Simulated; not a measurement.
# O4ClBi2Dy, PBE: a self-consistent calculation at fixed positions

Program: an electronic-structure code (development build), plane waves with its own PAW datasets. The cell matches entry 1526497 of the Crystallography Open Database, at 1.036 times its volume per atom.

## Input

Lengths are in Å, energies in eV and positions fractional. Keys for the starting density, mixing and convergence are left out.

```yaml
crystal:
  lattice:
    - [3.901393, 0.0, 0.0]
    - [0.0, 3.901393, 0.0]
    - [0.0, 0.0, 8.999089]
  atoms:
    - { symbol: O, position: [0.5, 0.0, 0.842] }
    - { symbol: O, position: [0.0, 0.5, 0.842] }
    - { symbol: O, position: [0.5, 0.0, 0.158] }
    - { symbol: O, position: [0.0, 0.5, 0.158] }
    - { symbol: Cl, position: [0.0, 0.0, 0.5] }
    - { symbol: Bi, position: [0.5, 0.5, 0.7187] }
    - { symbol: Bi, position: [0.5, 0.5, 0.2813] }
    - { symbol: Dy, position: [0.0, 0.0, 0.0] }
kpoints:
  mp_grid: { grid: [5, 5, 2], shift: [0.0, 0.0, 0.0] }
magnetization:
  spin_polarized: false
scf:
  occupations: { method: fermi_dirac }
  lower_state_search: "off"
hamiltonian:
  pseudopotentials: { kind: paw }
  xc: pbe
basis:
  ecutwfc: 420
```

## Result

- Free energy: -38749.2802 eV per cell, -4843.6600 eV per atom (its zero depends on the PAW datasets)
- Energy extrapolated to zero smearing: -38748.9255 eV per cell
- Valence electrons: 81
- k-points at the start of the run: 12
- Spin: not polarised

Electrons near each atom are the smooth valence density's integral over a sphere (radii in Å: O 0.95, Cl 1.28, Bi 1.40, Dy 1.40). The spheres may overlap, only waves up to 11 Å⁻¹ are summed, and the values aren't ionic charges.

| Atom | Electrons |
|---|---|
| O 1 | 5.67 |
| O 2 | 5.67 |
| O 3 | 5.67 |
| O 4 | 5.67 |
| Cl 5 | 6.18 |
| Bi 6 | 12.71 |
| Bi 7 | 12.71 |
| Dy 8 | 17.84 |

Long-wave Fourier components of the smooth valence density, as its integral over the cell times exp(-iG·r), in electrons:

| h k l | d, Å | Re | Im |
|---|---|---|---|
| 0 0 1 | 8.999 | 19.6 | 0.00 |
| 0 0 2 | 4.500 | -7.55 | 0.00 |
| 0 1 0 | 3.901 | -0.02 | 0.00 |
| 1 0 0 | 3.901 | -0.02 | 0.00 |
| 0 1 1 | 3.579 | 13.5 | 0.00 |
| 0 1 -1 | 3.579 | 13.5 | 0.00 |
| 1 0 1 | 3.579 | 13.5 | 0.00 |
| 1 0 -1 | 3.579 | 13.5 | 0.00 |
| 0 0 3 | 3.000 | 0.02 | 0.00 |
| 0 1 2 | 2.948 | 30.1 | 0.00 |
| 0 1 -2 | 2.948 | 30.1 | 0.00 |
| 1 0 2 | 2.948 | 30.1 | 0.00 |
| 1 0 -2 | 2.948 | 30.1 | 0.00 |
| 1 1 0 | 2.759 | 12.2 | 0.00 |

This state isn't known to be the ground state.
